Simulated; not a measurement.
# Mo2S3, r2SCAN: a self-consistent calculation at fixed positions

Program: an electronic-structure code (development build), plane waves with its own PAW datasets. The cell is a crystal's, with a point defect. It was generated, and needn't be a real material.

## Input

Lengths are in Å, energies in eV and positions fractional. Keys for the starting density, mixing and convergence are left out.

```yaml
crystal:
  lattice:
    - [1.523792, 2.646691, 0.000691]
    - [-1.514361, 2.641246, 0.000249]
    - [0.001719, 0.002111, 11.899896]
  atoms:
    - { symbol: Mo, position: [0.317806, 0.351243, 0.24453] }
    - { symbol: Mo, position: [0.634436, 0.638882, 0.754366] }
    - { symbol: S, position: [0.324014, 0.387561, 0.609708] }
    - { symbol: S, position: [0.752801, 0.603602, 0.123888] }
    - { symbol: S, position: [0.648509, 0.699635, 0.380827] }
kpoints:
  mp_grid: { grid: [7, 7, 2], shift: [0.0, 0.0, 0.5] }
magnetization:
  spin_polarized: false
scf:
  occupations: { method: fermi_dirac }
  lower_state_search: "off"
hamiltonian:
  pseudopotentials: { kind: paw }
  xc: r2scan
basis:
  ecutwfc: 500
```

## Result

- Free energy: -12653.5534 eV per cell, -2530.7107 eV per atom (its zero depends on the PAW datasets)
- Energy extrapolated to zero smearing: -12653.5362 eV per cell
- Valence electrons: 46
- k-points at the start of the run: 49
- Spin: not polarised

Electrons near each atom are the smooth valence density's integral over a sphere (radii in Å: Mo 1.40, S 1.32). The spheres may overlap, only waves up to 11 Å⁻¹ are summed, and the values aren't ionic charges.

| Atom | Electrons |
|---|---|
| Mo 1 | 13.40 |
| Mo 2 | 12.52 |
| S 3 | 5.43 |
| S 4 | 5.88 |
| S 5 | 5.54 |

Long-wave Fourier components of the smooth valence density, as its integral over the cell times exp(-iG·r), in electrons:

| h k l | d, Å | Re | Im |
|---|---|---|---|
| 0 0 1 | 11.900 | -3.68 | -4.22 |
| 0 0 2 | 5.950 | -22.2 | -4.95 |
| 0 0 3 | 3.967 | -0.19 | -2.39 |
| 0 0 4 | 2.975 | 7.85 | -0.33 |
| 1 1 0 | 2.644 | -7.19 | -1.89 |
| 1 0 0 | 2.638 | -9.16 | 0.67 |
| 0 1 0 | 2.630 | -11.9 | 1.45 |
| 1 1 1 | 2.581 | 8.74 | 2.33 |
| 1 1 -1 | 2.581 | -8.36 | -4.87 |
| 1 0 1 | 2.576 | -5.68 | 0.12 |
| 1 0 -1 | 2.576 | 8.45 | 2.73 |
| 0 1 -1 | 2.568 | 7.41 | -0.04 |
| 0 1 1 | 2.568 | -6.85 | 0.70 |
| 1 1 2 | 2.417 | 5.66 | 1.44 |

This state isn't known to be the ground state.
